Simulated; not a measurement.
# Zn6Sm6, a composed functional: a self-consistent calculation at fixed positions

Program: an electronic-structure code (development build), plane waves with its own PAW datasets. The cell is a slab in vacuum. It was generated, and needn't be a real material.

## Input

Lengths are in Å, energies in eV and positions fractional. Keys for the starting density, mixing and convergence are left out.

```yaml
crystal:
  lattice:
    - [3.64933, 0.0, 0.0]
    - [-0.274073, 3.794143, 0.0]
    - [0.0, 0.0, 33.861277]
  atoms:
    - { symbol: Zn, position: [0.521937, 0.505114, 0.029812] }
    - { symbol: Zn, position: [0.476568, 0.550697, 0.141043] }
    - { symbol: Zn, position: [0.437335, 0.602453, 0.253626] }
    - { symbol: Zn, position: [0.436014, 0.626153, 0.364922] }
    - { symbol: Zn, position: [0.441468, 0.635501, 0.479476] }
    - { symbol: Zn, position: [0.394345, 0.704466, 0.590516] }
    - { symbol: Sm, position: [0.99448, 0.029795, 0.079607] }
    - { symbol: Sm, position: [0.004179, 0.091558, 0.195542] }
    - { symbol: Sm, position: [0.968416, 0.088564, 0.309383] }
    - { symbol: Sm, position: [0.940722, 0.120111, 0.417597] }
    - { symbol: Sm, position: [0.906542, 0.152513, 0.531632] }
    - { symbol: Sm, position: [0.866157, 0.136773, 0.64578] }
kpoints:
  mp_grid: { grid: [5, 5, 1], shift: [0.0, 0.0, 0.0] }
magnetization:
  spin_polarized: false
scf:
  occupations: { method: cold, width: 0.1853 }
  lower_state_search: "off"
hamiltonian:
  pseudopotentials: { kind: paw }
  xc:
    exchange: { pbe: { weight: 1.0, kappa: 1.053, mu: 0.1424 } }
    correlation: { pbe: { weight: 1.0, beta: 0.0799 } }
basis:
  ecutwfc: 420
```

## Result

- Free energy: -68576.3808 eV per cell, -5714.6984 eV per atom (its zero depends on the PAW datasets)
- Energy extrapolated to zero smearing: -68575.8192 eV per cell
- Valence electrons: 168
- k-points at the start of the run: 13
- Spin: not polarised

Electrons near each atom are the smooth valence density's integral over a sphere (radii in Å: Zn 1.40, Sm 1.40). The spheres may overlap, only waves up to 11 Å⁻¹ are summed, and the values aren't ionic charges.

| Atom | Electrons |
|---|---|
| Zn 1 | 10.98 |
| Zn 2 | 11.08 |
| Zn 3 | 11.10 |
| Zn 4 | 11.15 |
| Zn 5 | 11.10 |
| Zn 6 | 11.11 |
| Sm 7 | 13.66 |
| Sm 8 | 13.64 |
| Sm 9 | 13.66 |
| Sm 10 | 13.64 |
| Sm 11 | 13.66 |
| Sm 12 | 13.64 |

Long-wave Fourier components of the smooth valence density, as its integral over the cell times exp(-iG·r), in electrons:

| h k l | d, Å | Re | Im |
|---|---|---|---|
| 0 0 1 | 33.861 | -36.4 | -57.1 |
| 0 0 2 | 16.931 | 15.0 | -31.5 |
| 0 0 3 | 11.287 | 3.66 | -0.79 |
| 0 0 4 | 8.465 | -10.8 | -14.1 |
| 0 0 5 | 6.772 | 4.49 | -14.4 |
| 0 0 6 | 5.644 | 3.54 | -4.38 |
| 0 0 7 | 4.837 | -11.8 | -7.32 |
| 0 0 8 | 4.233 | 0.02 | -15.1 |
| 0 1 0 | 3.794 | 6.92 | -4.88 |
| 0 1 1 | 3.771 | -7.83 | 2.60 |
| 0 1 -1 | 3.771 | -11.8 | -1.31 |
| 0 0 9 | 3.762 | -6.33 | 6.72 |
| 0 1 2 | 3.702 | -9.32 | -2.52 |
| 0 1 -2 | 3.702 | -1.99 | 5.92 |

This state isn't known to be the ground state.
